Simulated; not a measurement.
# Cu2Na2Te2, a composed functional: a self-consistent calculation at fixed positions

Program: an electronic-structure code (development build), plane waves with its own PAW datasets. The cell is strained, with displaced atoms. It was generated, and needn't be a real material.

## Input

Lengths are in Å, energies in eV and positions fractional. Keys for the starting density, mixing and convergence are left out.

```yaml
crystal:
  lattice:
    - [4.486598, 0.007746, 0.063639]
    - [0.007746, 4.541754, 0.032061]
    - [0.103304, 0.052043, 7.278685]
  atoms:
    - { symbol: Cu, position: [0.757366, 0.265351, 0.491385], spin: 1.0 }
    - { symbol: Cu, position: [0.220889, 0.743019, 0.508548], spin: 1.0 }
    - { symbol: Na, position: [0.235888, 0.290929, 0.145558] }
    - { symbol: Na, position: [0.720506, 0.732941, 0.809497] }
    - { symbol: Te, position: [0.257574, 0.220577, 0.727475] }
    - { symbol: Te, position: [0.750948, 0.748682, 0.264917] }
kpoints:
  mp_grid: { grid: [2, 2, 2], shift: [0, 0, 0] }
magnetization:
  spin_polarized: true
scf:
  occupations: { method: fermi_dirac }
hamiltonian:
  pseudopotentials: { kind: paw }
  xc:
    exchange: hjs_pbesol
    correlation: pbesol
    exx: { coeff: 0.242, omega: 0.208 }
basis:
  ecutwfc: 420
```

## Result

The hybrid ran on the mesh above. Its free energy and density were then corrected to a 4×4×3 mesh, by adding the change that a PBEsol run showed between the two meshes.

- Free energy: -30009.8921 eV per cell, -5001.6487 eV per atom (its zero depends on the PAW datasets)
- Valence electrons: 88
- k-points at the start of the run: 8
- Spin: collinear, with every site's spin moment under 0.01 μB

Electrons near each atom are the smooth valence density's integral over a sphere (radii in Å: Cu 1.40, Na 1.40, Te 1.40). The spheres may overlap, only waves up to 11 Å⁻¹ are summed, and the values aren't ionic charges.

| Atom | Electrons |
|---|---|
| Cu 1 | 18.27 |
| Cu 2 | 18.27 |
| Na 3 | 8.21 |
| Na 4 | 8.26 |
| Te 5 | 14.15 |
| Te 6 | 14.14 |

Long-wave Fourier components of the smooth valence density, as the integral over the cell of the density times exp(-iG·r), in electrons:

| h k l | d, Å | Re | Im |
|---|---|---|---|
| 0 0 1 | 7.276 | -31.3 | 1.05 |
| 0 1 0 | 4.541 | -2.91 | 0.48 |
| 1 0 0 | 4.485 | 2.59 | 0.18 |
| 0 1 1 | 3.877 | 9.03 | 1.77 |
| 1 0 1 | 3.867 | 8.31 | -3.79 |
| 0 1 -1 | 3.828 | -7.76 | -4.16 |
| 1 0 -1 | 3.771 | -15.3 | 0.71 |
| 0 0 2 | 3.638 | 2.94 | -3.07 |
| 1 1 0 | 3.196 | -3.44 | -0.96 |
| 1 -1 0 | 3.186 | 2.81 | -2.44 |
| 1 1 1 | 2.959 | -29.1 | -1.65 |
| 1 -1 1 | 2.930 | 36.2 | 5.52 |
| 1 -1 -1 | 2.908 | 29.4 | 3.65 |
| 1 1 -1 | 2.894 | -35.9 | -0.42 |

This state isn't known to be the ground state.
